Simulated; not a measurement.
# Na2H2F3I, PBE: a self-consistent calculation at fixed positions

Program: an electronic-structure code (development build), plane waves with its own PAW datasets. The cell is a crystal's, with a point defect. It was generated, and needn't be a real material.

## Input

Lengths are in Å, energies in eV and positions fractional. Keys for the starting density, mixing and convergence are left out.

```yaml
crystal:
  lattice:
    - [1.227927, -1.539965, -3.23333]
    - [-1.184765, 5.685442, -3.27516]
    - [4.366353, 3.767089, 0.038882]
  atoms:
    - { symbol: Na, position: [0.978092, 0.015972, 0.997538] }
    - { symbol: Na, position: [0.503596, 0.489045, 0.01012] }
    - { symbol: H, position: [0.507272, 0.996094, 0.52455] }
    - { symbol: H, position: [0.009338, 0.497224, 0.509563] }
    - { symbol: F, position: [0.462449, 0.079655, 0.226516] }
    - { symbol: F, position: [0.990803, 0.587287, 0.245612] }
    - { symbol: F, position: [0.991656, 0.41325, 0.788567] }
    - { symbol: I, position: [0.507669, 0.92172, 0.761568] }
kpoints:
  mp_grid: { grid: [5, 3, 4], shift: [0.5, 0.0, 0.5] }
magnetization:
  spin_polarized: false
scf:
  occupations: { method: fermi_dirac, width: 0.1267 }
  lower_state_search: "off"
hamiltonian:
  pseudopotentials: { kind: paw }
  xc: pbe
basis:
  ecutwfc: 420
```

## Result

- Free energy: -12942.2220 eV per cell, -1617.7777 eV per atom (its zero depends on the PAW datasets)
- Energy extrapolated to zero smearing: -12942.2220 eV per cell
- Valence electrons: 58
- k-points at the start of the run: 30
- Spin: not polarised

Electrons near each atom are the smooth valence density's integral over a sphere (radii in Å: Na 1.40, H 0.66, F 0.96, I 1.40). The spheres may overlap, only waves up to 11 Å⁻¹ are summed, and the values aren't ionic charges.

| Atom | Electrons |
|---|---|
| Na 1 | 8.54 |
| Na 2 | 8.31 |
| H 3 | 1.07 |
| H 4 | 0.46 |
| F 5 | 6.69 |
| F 6 | 6.64 |
| F 7 | 6.64 |
| I 8 | 15.72 |

Long-wave Fourier components of the smooth valence density, as its integral over the cell times exp(-iG·r), in electrons:

| h k l | d, Å | Re | Im |
|---|---|---|---|
| 0 1 0 | 6.051 | 7.52 | 2.34 |
| 0 0 1 | 5.233 | 18.0 | 7.07 |
| 0 1 1 | 5.176 | -2.86 | 5.29 |
| 1 0 0 | 3.783 | -6.05 | 0.96 |
| 0 1 -1 | 3.327 | 2.14 | -7.26 |
| 0 2 1 | 3.284 | -9.87 | 3.23 |
| 1 1 0 | 3.250 | -12.6 | -3.06 |
| 1 -1 0 | 3.167 | -10.7 | 2.13 |
| 1 0 -1 | 3.119 | 1.81 | 5.68 |
| 1 -1 -1 | 3.070 | 26.6 | 6.63 |
| 1 1 1 | 3.039 | 23.2 | -4.13 |
| 0 2 0 | 3.026 | 28.0 | 3.40 |
| 1 0 1 | 3.015 | -1.75 | -3.52 |
| 0 1 2 | 2.882 | -4.41 | -4.64 |

This state isn't known to be the ground state.
